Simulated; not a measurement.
# Si4Au4Tm2B, PBE: a self-consistent calculation at fixed positions

Program: an electronic-structure code (development build), plane waves with its own PAW datasets. The cell is a crystal's, with a point defect. It was generated, and needn't be a real material.

## Input

Lengths are in Å, energies in eV and positions fractional. Keys for the starting density, mixing and convergence are left out.

```yaml
crystal:
  lattice:
    - [-2.098463, 2.084111, 5.036933]
    - [4.140761, -0.000271, -0.023201]
    - [2.097921, 6.253834, -5.037781]
  atoms:
    - { symbol: Si, position: [0.058582, 0.372563, 0.310935] }
    - { symbol: Si, position: [0.554633, 0.359001, 0.803064] }
    - { symbol: Si, position: [0.423746, 0.618685, 0.186718] }
    - { symbol: Si, position: [0.935127, 0.623051, 0.686329] }
    - { symbol: Au, position: [0.133484, 0.237306, 0.626858] }
    - { symbol: Au, position: [0.615901, 0.25381, 0.129329] }
    - { symbol: Au, position: [0.362443, 0.732169, 0.88305] }
    - { symbol: Au, position: [0.876691, 0.767702, 0.3742] }
    - { symbol: Tm, position: [0.997227, 0.995469, 0.000244] }
    - { symbol: Tm, position: [0.510776, 0.988494, 0.516209] }
    - { symbol: B, position: [0.234171, 0.732672, 0.258309] }
kpoints:
  mp_grid: { grid: [4, 5, 3], shift: [0.0, 0.5, 0.5] }
magnetization:
  spin_polarized: false
scf:
  occupations: { method: fermi_dirac }
  lower_state_search: "off"
hamiltonian:
  pseudopotentials: { kind: paw }
  xc: pbe
basis:
  ecutwfc: 420
```

## Result

- Free energy: -81117.1150 eV per cell, -7374.2832 eV per atom (its zero depends on the PAW datasets)
- Energy extrapolated to zero smearing: -81116.7855 eV per cell
- Valence electrons: 141
- k-points at the start of the run: 31
- Spin: not polarised

Electrons near each atom are the smooth valence density's integral over a sphere (radii in Å: Si 1.40, Au 1.40, Tm 1.40, B 1.15). The spheres may overlap, only waves up to 11 Å⁻¹ are summed, and the values aren't ionic charges.

| Atom | Electrons |
|---|---|
| Si 1 | 4.71 |
| Si 2 | 3.81 |
| Si 3 | 4.48 |
| Si 4 | 3.84 |
| Au 5 | 18.32 |
| Au 6 | 18.23 |
| Au 7 | 18.29 |
| Au 8 | 18.26 |
| Tm 9 | 20.98 |
| Tm 10 | 20.97 |
| B 11 | 3.83 |

Long-wave Fourier components of the smooth valence density, as its integral over the cell times exp(-iG·r), in electrons:

| h k l | d, Å | Re | Im |
|---|---|---|---|
| 0 0 1 | 7.702 | 0.29 | -1.38 |
| 1 0 0 | 5.222 | 0.13 | -3.20 |
| 1 0 -1 | 5.025 | -21.0 | -1.05 |
| 0 0 2 | 3.851 | 28.1 | -3.76 |
| 1 0 1 | 3.851 | 29.0 | -3.22 |
| 1 -1 -1 | 3.844 | 28.5 | -2.76 |
| 0 1 0 | 3.813 | 31.0 | 3.55 |
| 1 -1 0 | 3.654 | 1.19 | 1.54 |
| 0 1 1 | 3.640 | -0.59 | 0.84 |
| 1 0 -2 | 3.622 | -0.51 | -3.45 |
| 1 -1 -2 | 3.259 | 4.37 | 1.10 |
| 0 1 -1 | 3.231 | -4.77 | -1.19 |
| 1 -1 1 | 2.938 | -10.8 | -1.49 |
| 0 1 2 | 2.938 | -10.7 | -1.56 |

This state isn't known to be the ground state.
